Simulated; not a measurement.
# Re8Ti4, r2SCAN: a self-consistent calculation at fixed positions

Program: an electronic-structure code (development build), plane waves with its own PAW datasets. The cell is a known structure type with other elements put in, at an estimated volume. It was generated, and needn't be a real material.

## Input

Lengths are in Å, energies in eV and positions fractional. Keys for the starting density, mixing and convergence are left out.

```yaml
crystal:
  lattice:
    - [-4.710674, 0.0, 0.0]
    - [2.355337, 0.0, 7.961385]
    - [2.355337, 4.214188, 0.0]
  atoms:
    - { symbol: Re, position: [0.04615, 0.0923, 0.25] }
    - { symbol: Re, position: [0.20385, 0.4077, 0.25] }
    - { symbol: Re, position: [0.95385, 0.9077, 0.75] }
    - { symbol: Re, position: [0.79615, 0.5923, 0.75] }
    - { symbol: Re, position: [0.4571, 0.25, 0.9142] }
    - { symbol: Re, position: [0.7929, 0.25, 0.5858] }
    - { symbol: Re, position: [0.5429, 0.75, 0.0858] }
    - { symbol: Re, position: [0.2071, 0.75, 0.4142] }
    - { symbol: Ti, position: [0.49898, 0.99796, 0.25] }
    - { symbol: Ti, position: [0.75102, 0.50204, 0.25] }
    - { symbol: Ti, position: [0.50102, 0.00204, 0.75] }
    - { symbol: Ti, position: [0.24898, 0.49796, 0.75] }
kpoints:
  mp_grid: { grid: [5, 3, 4], shift: [0.0, 0.5, 0.5] }
magnetization:
  spin_polarized: false
scf:
  occupations: { method: fermi_dirac }
  lower_state_search: "off"
hamiltonian:
  pseudopotentials: { kind: paw }
  xc: r2scan
basis:
  ecutwfc: 500
```

## Result

- Free energy: -97055.0771 eV per cell, -8087.9231 eV per atom (its zero depends on the PAW datasets)
- Energy extrapolated to zero smearing: -97054.9156 eV per cell
- Valence electrons: 168
- k-points at the start of the run: 30
- Spin: not polarised

Electrons near each atom are the smooth valence density's integral over a sphere (radii in Å: Re 1.40, Ti 1.40). The spheres may overlap, only waves up to 11 Å⁻¹ are summed, and the values aren't ionic charges.

| Atom | Electrons |
|---|---|
| Re 1 | 14.11 |
| Re 2 | 14.11 |
| Re 3 | 14.11 |
| Re 4 | 14.11 |
| Re 5 | 14.14 |
| Re 6 | 14.14 |
| Re 7 | 14.14 |
| Re 8 | 14.14 |
| Ti 9 | 12.61 |
| Ti 10 | 12.61 |
| Ti 11 | 12.61 |
| Ti 12 | 12.61 |

Long-wave Fourier components of the smooth valence density, as its integral over the cell times exp(-iG·r), in electrons:

| h k l | d, Å | Re | Im |
|---|---|---|---|
| 1 0 0 | 3.981 | -6.27 | 0.00 |
| 1 0 -1 | 3.981 | -6.27 | 0.00 |
| 1 -1 0 | 3.981 | -6.27 | 0.00 |
| 1 -1 -1 | 3.981 | 6.27 | 0.00 |
| 0 2 0 | 3.981 | 10.5 | 0.00 |
| 0 1 1 | 3.725 | -0.97 | 0.00 |
| 0 1 -1 | 3.725 | 0.97 | 0.00 |
| 1 1 0 | 3.251 | -5.68 | 0.00 |
| 1 1 -1 | 3.251 | 5.69 | 0.00 |
| 1 -2 0 | 3.251 | -5.68 | 0.00 |
| 1 -2 -1 | 3.251 | -5.69 | 0.00 |
| 1 2 0 | 2.518 | 12.0 | 0.00 |
| 1 2 -1 | 2.518 | 12.0 | 0.00 |
| 1 -3 0 | 2.518 | 12.0 | 0.00 |

This state isn't known to be the ground state.
